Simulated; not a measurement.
# Al4C3, revPBE: a self-consistent calculation at fixed positions

Program: an electronic-structure code (development build), plane waves with its own PAW datasets. The cell is strained, with displaced atoms. It was generated, and needn't be a real material.

## Input

Lengths are in Å, energies in eV and positions fractional. Keys for the starting density, mixing and convergence are left out.

```yaml
crystal:
  lattice:
    - [3.267697, -0.03853, 0.025986]
    - [-1.667216, 2.91987, 0.019518]
    - [-1.579973, 1.080032, 8.282303]
  atoms:
    - { symbol: Al, position: [0.142018, 0.918696, 0.37003] }
    - { symbol: Al, position: [0.836532, 0.083738, 0.615152] }
    - { symbol: C, position: [0.255271, 0.796984, 0.618952] }
    - { symbol: C, position: [0.770865, 0.279837, 0.32656] }
    - { symbol: Al, position: [0.290978, 0.684586, 0.879012] }
    - { symbol: Al, position: [0.753102, 0.32874, 0.139412] }
    - { symbol: C, position: [0.938751, 0.983656, 0.962767] }
kpoints:
  mp_grid: { grid: [6, 6, 2], shift: [0.5, 0.5, 0.0] }
magnetization:
  spin_polarized: false
scf:
  occupations: { method: fermi_dirac, width: 0.0108 }
  lower_state_search: "off"
hamiltonian:
  pseudopotentials: { kind: paw }
  xc: revpbe
basis:
  ecutwfc: 420
```

## Result

- Free energy: -2910.6605 eV per cell, -415.8086 eV per atom (its zero depends on the PAW datasets)
- Energy extrapolated to zero smearing: -2910.6605 eV per cell
- Valence electrons: 24
- k-points at the start of the run: 36
- Spin: not polarised

Electrons near each atom are the smooth valence density's integral over a sphere (radii in Å: Al 1.40, C 1.06). The spheres may overlap, only waves up to 11 Å⁻¹ are summed, and the values aren't ionic charges.

| Atom | Electrons |
|---|---|
| Al 1 | 3.23 |
| Al 2 | 3.33 |
| C 3 | 4.21 |
| C 4 | 4.38 |
| Al 5 | 2.82 |
| Al 6 | 3.21 |
| C 7 | 3.88 |

Long-wave Fourier components of the smooth valence density, as its integral over the cell times exp(-iG·r), in electrons:

| h k l | d, Å | Re | Im |
|---|---|---|---|
| 0 0 1 | 8.282 | -1.10 | -0.23 |
| 0 0 2 | 4.141 | 1.11 | 0.87 |
| 0 1 0 | 2.872 | 3.03 | 0.17 |
| 1 -1 -1 | 2.855 | 5.38 | 0.10 |
| 0 1 1 | 2.838 | -2.82 | 1.19 |
| 1 0 0 | 2.808 | 2.63 | 0.95 |
| 1 -1 0 | 2.803 | -3.12 | -0.06 |
| 0 0 3 | 2.761 | 5.65 | 4.03 |
| 1 0 -1 | 2.733 | -1.92 | 1.42 |
| 1 -1 -2 | 2.606 | 3.48 | -0.57 |
| 0 1 -1 | 2.605 | 4.87 | -1.56 |
| 1 0 1 | 2.591 | 4.93 | 1.32 |
| 0 1 2 | 2.530 | 5.20 | 1.62 |
| 1 -1 1 | 2.492 | 3.78 | 1.98 |

This state isn't known to be the ground state.
